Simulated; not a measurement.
# Ir3Zr3Cr3, PBE +U: a self-consistent calculation at fixed positions

Program: an electronic-structure code (development build), plane waves with its own PAW datasets. The cell is a known structure type with other elements put in, at an estimated volume. It was generated, and needn't be a real material.

## Input

Lengths are in Å, energies in eV and positions fractional. Keys for the starting density, mixing and convergence are left out.

```yaml
crystal:
  lattice:
    - [6.68204694, 0.0, 0.0]
    - [-3.34102347, 5.78682654, 0.0]
    - [0.0, 0.0, 3.34193639]
  symmetry: { detect: false, time_reversal: true }
  atoms:
    - { symbol: Ir, position: [0.0, 0.0, 0.5], spin: 1.0 }
    - { symbol: Zr, position: [0.602, 0.0, 0.5] }
    - { symbol: Zr, position: [0.398, 0.398, 0.5] }
    - { symbol: Zr, position: [0.0, 0.602, 0.5] }
    - { symbol: Cr, position: [0.265, 0.0, 0.0], spin: 3.0 }
    - { symbol: Cr, position: [0.735, 0.735, 0.0], spin: 3.0 }
    - { symbol: Cr, position: [0.0, 0.265, 0.0], spin: 3.0 }
    - { symbol: Ir, position: [0.3333, 0.6667, 0.0], spin: 1.0 }
    - { symbol: Ir, position: [0.6667, 0.3333, 0.0], spin: 1.0 }
kpoints:
  mp_grid: { grid: [3, 3, 5], shift: [0.0, 0.0, 0.5] }
magnetization:
  spin_polarized: true
  magnetic_field: 307.95
scf:
  occupations: { method: fermi_dirac }
  lower_state_search: standard
hamiltonian:
  pseudopotentials: { kind: paw }
  xc: pbe
  hubbard:
    projectors: all-electron-ortho-atomic
    sites: [{ species: Cr, l: d, u_eff: 2.34 }]
basis:
  ecutwfc: 420
```

## Result

- Free energy: -58484.3425 eV per cell, -6498.2603 eV per atom (its zero depends on the PAW datasets)
- Energy extrapolated to zero smearing: -58484.2275 eV per cell
- Valence electrons: 129
- k-points at the start of the run: 23
- Spin: collinear
- Total spin moment of the cell: about 3.7 μB

Electrons near each atom are the smooth valence density's integral over a sphere (radii in Å: Ir 1.40, Zr 1.40, Cr 1.40). The spheres may overlap, only waves up to 11 Å⁻¹ are summed, and the values aren't ionic charges. The spin moments are the program's own, from other spheres that don't overlap.

| Atom | Electrons | Spin moment, μB |
|---|---|---|
| Ir 1 | 16.69 | 0.04 |
| Zr 2 | 10.58 | -0.01 |
| Zr 3 | 10.58 | 0.01 |
| Zr 4 | 10.58 | 0.01 |
| Cr 5 | 14.02 | -2.85 |
| Cr 6 | 14.00 | 2.94 |
| Cr 7 | 14.00 | 2.94 |
| Ir 8 | 16.63 | 0.04 |
| Ir 9 | 16.63 | 0.04 |

Long-wave Fourier components of the smooth valence density, as its integral over the cell times exp(-iG·r), in electrons:

| h k l | d, Å | Re | Im |
|---|---|---|---|
| 0 1 0 | 5.787 | 4.22 | 0.00 |
| 1 0 0 | 5.787 | 4.21 | -0.01 |
| 1 -1 0 | 5.787 | 4.20 | -0.01 |
| 0 0 1 | 3.342 | 21.1 | 0.00 |
| 1 1 0 | 3.341 | 12.4 | -7.47 |
| 1 -2 0 | 3.341 | 12.4 | -7.47 |
| 2 -1 0 | 3.341 | 12.4 | 7.48 |
| 0 1 1 | 2.894 | -8.37 | 0.00 |
| 0 1 -1 | 2.894 | -8.37 | 0.00 |
| 1 0 1 | 2.894 | -8.37 | -0.02 |
| 1 0 -1 | 2.894 | -8.37 | -0.02 |
| 1 -1 1 | 2.894 | -8.38 | -0.02 |
| 1 -1 -1 | 2.894 | -8.38 | -0.02 |
| 0 2 0 | 2.893 | 0.12 | 0.00 |

This state isn't known to be the ground state.
